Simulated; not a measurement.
# DyAu2, r2SCAN +U: a self-consistent calculation at fixed positions

Program: an electronic-structure code (development build), plane waves with its own PAW datasets. The cell is strained, with displaced atoms. It was generated, and needn't be a real material.

## Input

Lengths are in Å, energies in eV and positions fractional. Keys for the starting density, mixing and convergence are left out.

```yaml
crystal:
  lattice:
    - [0.017982, 3.687532, -0.017487]
    - [3.639944, 0.017982, -0.037298]
    - [1.874253, 1.873991, -4.472303]
  atoms:
    - { symbol: Dy, position: [0.970413, 0.02763, 0.999516], spin: 5.0 }
    - { symbol: Au, position: [0.342193, 0.279587, 0.353165], spin: 0.0 }
    - { symbol: Au, position: [0.683313, 0.719528, 0.655515], spin: 0.0 }
kpoints:
  mp_grid: { grid: [5, 5, 4], shift: [0.5, 0.5, 0.0] }
magnetization:
  spin_polarized: true
scf:
  occupations: { method: fermi_dirac }
hamiltonian:
  pseudopotentials: { kind: paw }
  xc: r2scan
  hubbard:
    projectors: all-electron-ortho-atomic
    sites: [{ species: Dy, l: f, u_eff: 3.37 }]
basis:
  ecutwfc: 500
```

## Result

- Free energy: -36947.2088 eV per cell, -12315.7363 eV per atom (its zero depends on the PAW datasets)
- Energy extrapolated to zero smearing: -36947.1885 eV per cell
- Valence electrons: 58
- k-points at the start of the run: 51
- Spin: collinear
- Total spin moment of the cell: about 5.2 μB

Electrons near each atom are the smooth valence density's integral over a sphere (radii in Å: Dy 1.40, Au 1.40). The spheres may overlap, only waves up to 11 Å⁻¹ are summed, and the values aren't ionic charges. The spin moments are the program's own, from other spheres that don't overlap.

| Atom | Electrons | Spin moment, μB |
|---|---|---|
| Dy 1 | 17.81 | 5.05 |
| Au 2 | 18.03 | -0.01 |
| Au 3 | 18.02 | -0.01 |

Eigenvalues of the Hubbard occupation matrices (spin up; spin down):

- Dy 1 4f: 1.00 1.00 1.00 1.00 1.00 1.00 1.00; 0.00 0.00 0.01 0.01 0.02 1.00 1.00

Long-wave Fourier components of the smooth valence density, as its integral over the cell times exp(-iG·r), in electrons:

| h k l | d, Å | Re | Im |
|---|---|---|---|
| 0 0 1 | 4.444 | -1.95 | 0.53 |
| 1 0 1 | 3.417 | 2.07 | 3.79 |
| 1 0 0 | 3.395 | 0.93 | 3.52 |
| 0 1 1 | 3.392 | -4.56 | -1.87 |
| 0 1 0 | 3.344 | 8.39 | -2.34 |
| 1 1 1 | 2.603 | 30.7 | -1.89 |
| 1 -1 0 | 2.578 | 29.4 | 2.28 |
| 0 1 2 | 2.321 | 27.3 | -2.56 |
| 1 0 2 | 2.320 | 27.0 | -0.43 |
| 1 0 -1 | 2.299 | 27.0 | 0.88 |
| 0 1 -1 | 2.275 | 25.2 | -1.25 |
| 1 1 2 | 2.267 | 3.92 | 0.96 |
| 1 -1 -1 | 2.237 | 4.01 | 3.67 |
| 1 1 0 | 2.225 | -3.12 | 1.11 |

This state isn't known to be the ground state. An open f shell has many self-consistent states, and a run often ends in a higher one.
